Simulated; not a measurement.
# WIn2, a composed functional: a self-consistent calculation at fixed positions

Program: an electronic-structure code (development build), plane waves with its own PAW datasets. The cell is a known structure type with other elements put in, at an estimated volume. It was generated, and needn't be a real material.

## Input

Lengths are in Å, energies in eV and positions fractional. Keys for the starting density, mixing and convergence are left out.

```yaml
crystal:
  lattice:
    - [0.0, 3.596291, 0.0]
    - [3.596291, 0.0, 0.0]
    - [1.798146, 1.798146, -4.831162]
  atoms:
    - { symbol: W, position: [0.0, 0.0, 0.0] }
    - { symbol: In, position: [0.333, 0.333, 0.334] }
    - { symbol: In, position: [0.667, 0.667, 0.666] }
kpoints:
  mp_grid: { grid: [5, 5, 4], shift: [0.5, 0.5, 0.5] }
magnetization:
  spin_polarized: false
scf:
  occupations: { method: fermi_dirac }
  lower_state_search: "off"
hamiltonian:
  pseudopotentials: { kind: paw }
  xc: { exchange: { slater: 0.58, rpbe: 0.42 }, correlation: pbe }
basis:
  ecutwfc: 420
```

## Result

- Free energy: -21165.2873 eV per cell, -7055.0958 eV per atom (its zero depends on the PAW datasets)
- Energy extrapolated to zero smearing: -21165.2388 eV per cell
- Valence electrons: 40
- k-points at the start of the run: 30
- Spin: not polarised

Electrons near each atom are the smooth valence density's integral over a sphere (radii in Å: W 1.40, In 1.40). The spheres may overlap, only waves up to 11 Å⁻¹ are summed, and the values aren't ionic charges.

| Atom | Electrons |
|---|---|
| W 1 | 12.06 |
| In 2 | 11.55 |
| In 3 | 11.55 |

Long-wave Fourier components of the smooth valence density, as its integral over the cell times exp(-iG·r), in electrons:

| h k l | d, Å | Re | Im |
|---|---|---|---|
| 0 0 1 | 4.831 | 0.39 | 0.00 |
| 0 1 0 | 3.370 | -0.06 | 0.00 |
| 0 1 1 | 3.370 | -0.06 | 0.00 |
| 1 0 0 | 3.370 | -0.06 | 0.00 |
| 1 0 1 | 3.370 | -0.06 | 0.00 |
| 1 -1 0 | 2.543 | 18.6 | 0.00 |
| 1 1 1 | 2.543 | 18.6 | 0.00 |
| 0 0 2 | 2.416 | -0.58 | 0.00 |
| 0 1 2 | 2.399 | 17.3 | 0.00 |
| 0 1 -1 | 2.399 | 17.3 | 0.00 |
| 1 0 2 | 2.399 | 17.3 | 0.00 |
| 1 0 -1 | 2.399 | 17.3 | 0.00 |
| 1 -1 1 | 2.250 | -0.81 | 0.00 |
| 1 1 0 | 2.250 | -0.81 | 0.00 |

This state isn't known to be the ground state.
